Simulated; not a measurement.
# RbO2, a composed functional: a self-consistent calculation at fixed positions

Program: an electronic-structure code (development build), plane waves with its own PAW datasets. The cell is a known structure type with other elements put in, at an estimated volume. It was generated, and needn't be a real material.

## Input

Lengths are in Å, energies in eV and positions fractional. Keys for the starting density, mixing and convergence are left out.

```yaml
crystal:
  lattice:
    - [0.0, 3.040074, 3.040074]
    - [3.040074, 0.0, 3.040074]
    - [3.040074, 3.040074, 0.0]
  atoms:
    - { symbol: Rb, position: [0.0, 0.0, 0.0] }
    - { symbol: O, position: [0.25, 0.25, 0.25] }
    - { symbol: O, position: [0.75, 0.75, 0.75] }
kpoints:
  mp_grid: { grid: [5, 5, 5], shift: [0.0, 0.0, 0.0] }
magnetization:
  spin_polarized: false
scf:
  occupations: { method: fermi_dirac }
  lower_state_search: "off"
hamiltonian:
  pseudopotentials: { kind: paw }
  xc: { exchange: rpbe, correlation: pbe }
basis:
  ecutwfc: 420
```

## Result

- Free energy: -4404.9645 eV per cell, -1468.3215 eV per atom (its zero depends on the PAW datasets)
- Energy extrapolated to zero smearing: -4404.8131 eV per cell
- Valence electrons: 21
- k-points at the start of the run: 10
- Spin: not polarised

Electrons near each atom are the smooth valence density's integral over a sphere (radii in Å: Rb 1.40, O 0.95). The spheres may overlap, only waves up to 11 Å⁻¹ are summed, and the values aren't ionic charges.

| Atom | Electrons |
|---|---|
| Rb 1 | 7.57 |
| O 2 | 5.24 |
| O 3 | 5.24 |

Long-wave Fourier components of the smooth valence density, as the integral over the cell of the density times exp(-iG·r), in electrons:

| h k l | d, Å | Re | Im |
|---|---|---|---|
| 0 0 1 | 3.510 | 5.03 | 0.00 |
| 0 1 0 | 3.510 | 5.03 | 0.00 |
| 1 0 0 | 3.510 | 5.03 | 0.00 |
| 1 1 1 | 3.510 | 5.03 | 0.00 |
| 0 1 1 | 3.040 | -4.50 | 0.00 |
| 1 0 1 | 3.040 | -4.50 | 0.00 |
| 1 1 0 | 3.040 | -4.50 | 0.00 |
| 0 1 -1 | 2.150 | 8.61 | 0.00 |
| 1 0 -1 | 2.150 | 8.61 | 0.00 |
| 1 1 2 | 2.150 | 8.61 | 0.00 |
| 1 2 1 | 2.150 | 8.61 | 0.00 |
| 1 -1 0 | 2.150 | 8.61 | 0.00 |
| 2 1 1 | 2.150 | 8.61 | 0.00 |
| 0 1 2 | 1.833 | 1.36 | 0.00 |

This state isn't known to be the ground state.
